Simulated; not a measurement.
# Si2Al4O6F2As, r2SCAN: a self-consistent calculation at fixed positions

Program: an electronic-structure code (development build), plane waves with its own PAW datasets. The cell is a crystal's, with a point defect. It was generated, and needn't be a real material.

## Input

Lengths are in Å, energies in eV and positions fractional. Keys for the starting density, mixing and convergence are left out.

```yaml
crystal:
  lattice:
    - [5.213089, -0.040613, -0.170021]
    - [-2.641717, 4.378776, 0.159952]
    - [-2.93663, 1.635164, 9.882128]
  atoms:
    - { symbol: Si, position: [0.755731, 0.240691, 0.25106] }
    - { symbol: Si, position: [0.254125, 0.752183, 0.748092] }
    - { symbol: Al, position: [0.435535, 0.575695, 0.311669] }
    - { symbol: Al, position: [0.065468, 0.946811, 0.190138] }
    - { symbol: Al, position: [0.569939, 0.437327, 0.693389] }
    - { symbol: Al, position: [0.942584, 0.076961, 0.81063] }
    - { symbol: O, position: [0.058394, 0.253333, 0.247484] }
    - { symbol: O, position: [0.736524, 0.550783, 0.253082] }
    - { symbol: O, position: [0.445878, 0.9355, 0.249871] }
    - { symbol: O, position: [0.931448, 0.748788, 0.747187] }
    - { symbol: O, position: [0.251378, 0.43973, 0.749912] }
    - { symbol: O, position: [0.552128, 0.045322, 0.751062] }
    - { symbol: F, position: [0.501163, 0.49997, 0.49842] }
    - { symbol: F, position: [0.996315, 0.996681, 0.998509] }
    - { symbol: As, position: [0.064573, 0.031618, 0.501808] }
kpoints:
  mp_grid: { grid: [4, 4, 2], shift: [0.0, 0.0, 0.5] }
magnetization:
  spin_polarized: false
scf:
  occupations: { method: fermi_dirac, width: 0.0863 }
  lower_state_search: "off"
hamiltonian:
  pseudopotentials: { kind: paw }
  xc: r2scan
total_charge: -2
basis:
  ecutwfc: 500
```

## Result

- Free energy: -13320.2811 eV per cell, -888.0187 eV per atom (its zero depends on the PAW datasets)
- Energy extrapolated to zero smearing: -13320.2177 eV per cell
- Valence electrons: 87
- k-points at the start of the run: 16
- Spin: not polarised

Electrons near each atom are the smooth valence density's integral over a sphere (radii in Å: Si 1.40, Al 1.40, O 0.95, F 0.96, As 1.40). The spheres may overlap, only waves up to 11 Å⁻¹ are summed, and the values aren't ionic charges.

| Atom | Electrons |
|---|---|
| Si 1 | 6.91 |
| Si 2 | 7.06 |
| Al 3 | 3.62 |
| Al 4 | 3.04 |
| Al 5 | 3.30 |
| Al 6 | 3.34 |
| O 7 | 6.06 |
| O 8 | 5.93 |
| O 9 | 6.08 |
| O 10 | 5.98 |
| O 11 | 6.01 |
| O 12 | 6.10 |
| F 13 | 6.85 |
| F 14 | 6.81 |
| As 15 | 14.25 |

Long-wave Fourier components of the smooth valence density, as its integral over the cell times exp(-iG·r), in electrons:

| h k l | d, Å | Re | Im |
|---|---|---|---|
| 0 0 1 | 9.752 | -14.5 | 0.18 |
| 0 0 2 | 4.876 | -15.0 | -0.05 |
| 1 -1 -1 | 4.494 | -12.7 | 2.57 |
| 1 0 0 | 4.365 | 10.8 | -4.52 |
| 1 0 -1 | 4.295 | -3.07 | 4.38 |
| 0 1 0 | 4.288 | 12.0 | -2.04 |
| 0 1 1 | 4.213 | -3.81 | 2.60 |
| 1 -1 0 | 4.212 | 20.6 | -1.56 |
| 1 -1 -2 | 3.962 | 29.5 | -3.23 |
| 1 0 1 | 3.733 | 7.22 | 4.97 |
| 0 1 -1 | 3.690 | 6.69 | 1.66 |
| 1 0 -2 | 3.604 | 11.2 | -3.87 |
| 0 1 2 | 3.551 | 10.9 | -2.75 |
| 1 -1 1 | 3.446 | -10.7 | 2.95 |

This state isn't known to be the ground state.
